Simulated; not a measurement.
# I2Zn2O8H2, r2SCAN: a self-consistent calculation at fixed positions

Program: an electronic-structure code (development build), plane waves with its own PAW datasets. The cell is strained, with displaced atoms. It was generated, and needn't be a real material.

## Input

Lengths are in Å, energies in eV and positions fractional. Keys for the starting density, mixing and convergence are left out.

```yaml
crystal:
  lattice:
    - [4.755349, 0.12841, -0.168778]
    - [2.223374, -5.580095, -0.011128]
    - [0.230609, 0.082591, -6.348794]
  atoms:
    - { symbol: I, position: [0.760066, 0.397908, 0.65425] }
    - { symbol: I, position: [0.155288, 0.618544, 0.134121] }
    - { symbol: Zn, position: [0.457159, 0.003491, 0.907432] }
    - { symbol: Zn, position: [0.450332, 0.990645, 0.399131] }
    - { symbol: O, position: [0.70653, 0.116917, 0.647129] }
    - { symbol: O, position: [0.821698, 0.877675, 0.15652] }
    - { symbol: O, position: [0.052201, 0.31082, 0.422288] }
    - { symbol: O, position: [0.353285, 0.678371, 0.926817] }
    - { symbol: O, position: [0.584837, 0.310277, 0.424477] }
    - { symbol: O, position: [0.905553, 0.673544, 0.907796] }
    - { symbol: O, position: [0.2172, 0.154846, 0.155646] }
    - { symbol: O, position: [0.395268, 0.803837, 0.651629] }
    - { symbol: H, position: [0.030906, 0.327722, 0.148677] }
    - { symbol: H, position: [0.357836, 0.667645, 0.64834] }
kpoints:
  mp_grid: { grid: [4, 3, 3], shift: [0.5, 0.0, 0.0] }
magnetization:
  spin_polarized: false
scf:
  occupations: { method: fermi_dirac }
  lower_state_search: "off"
hamiltonian:
  pseudopotentials: { kind: paw }
  xc: r2scan
total_charge: -2
basis:
  ecutwfc: 500
```

## Result

- Free energy: -26246.5412 eV per cell, -1874.7529 eV per atom (its zero depends on the PAW datasets)
- Energy extrapolated to zero smearing: -26246.4643 eV per cell
- Valence electrons: 110
- k-points at the start of the run: 18
- Spin: not polarised

Electrons near each atom are the smooth valence density's integral over a sphere (radii in Å: I 1.40, Zn 1.40, O 0.95, H 0.66). The spheres may overlap, only waves up to 11 Å⁻¹ are summed, and the values aren't ionic charges.

| Atom | Electrons |
|---|---|
| I 1 | 16.10 |
| I 2 | 16.69 |
| Zn 3 | 11.46 |
| Zn 4 | 11.44 |
| O 5 | 5.84 |
| O 6 | 5.86 |
| O 7 | 5.78 |
| O 8 | 6.05 |
| O 9 | 5.78 |
| O 10 | 5.80 |
| O 11 | 5.83 |
| O 12 | 6.01 |
| H 13 | 0.80 |
| H 14 | 1.31 |

Long-wave Fourier components of the smooth valence density, as its integral over the cell times exp(-iG·r), in electrons:

| h k l | d, Å | Re | Im |
|---|---|---|---|
| 0 0 1 | 6.335 | 1.16 | 0.72 |
| 0 1 0 | 5.637 | 2.56 | 1.94 |
| 1 0 0 | 4.455 | -11.2 | -3.00 |
| 1 1 0 | 4.290 | -9.53 | -3.03 |
| 0 1 -1 | 4.260 | -1.30 | 27.6 |
| 0 1 1 | 4.164 | 0.51 | 20.6 |
| 1 0 1 | 3.781 | -8.40 | -26.9 |
| 1 1 1 | 3.647 | 6.80 | 27.3 |
| 1 0 -1 | 3.521 | 26.5 | -4.64 |
| 1 1 -1 | 3.465 | -23.3 | 4.24 |
| 0 0 2 | 3.168 | 4.15 | -6.60 |
| 1 -1 0 | 3.024 | -34.3 | -4.43 |
| 1 2 0 | 2.872 | -33.7 | -3.07 |
| 0 2 0 | 2.818 | 3.51 | -2.00 |

This state isn't known to be the ground state.
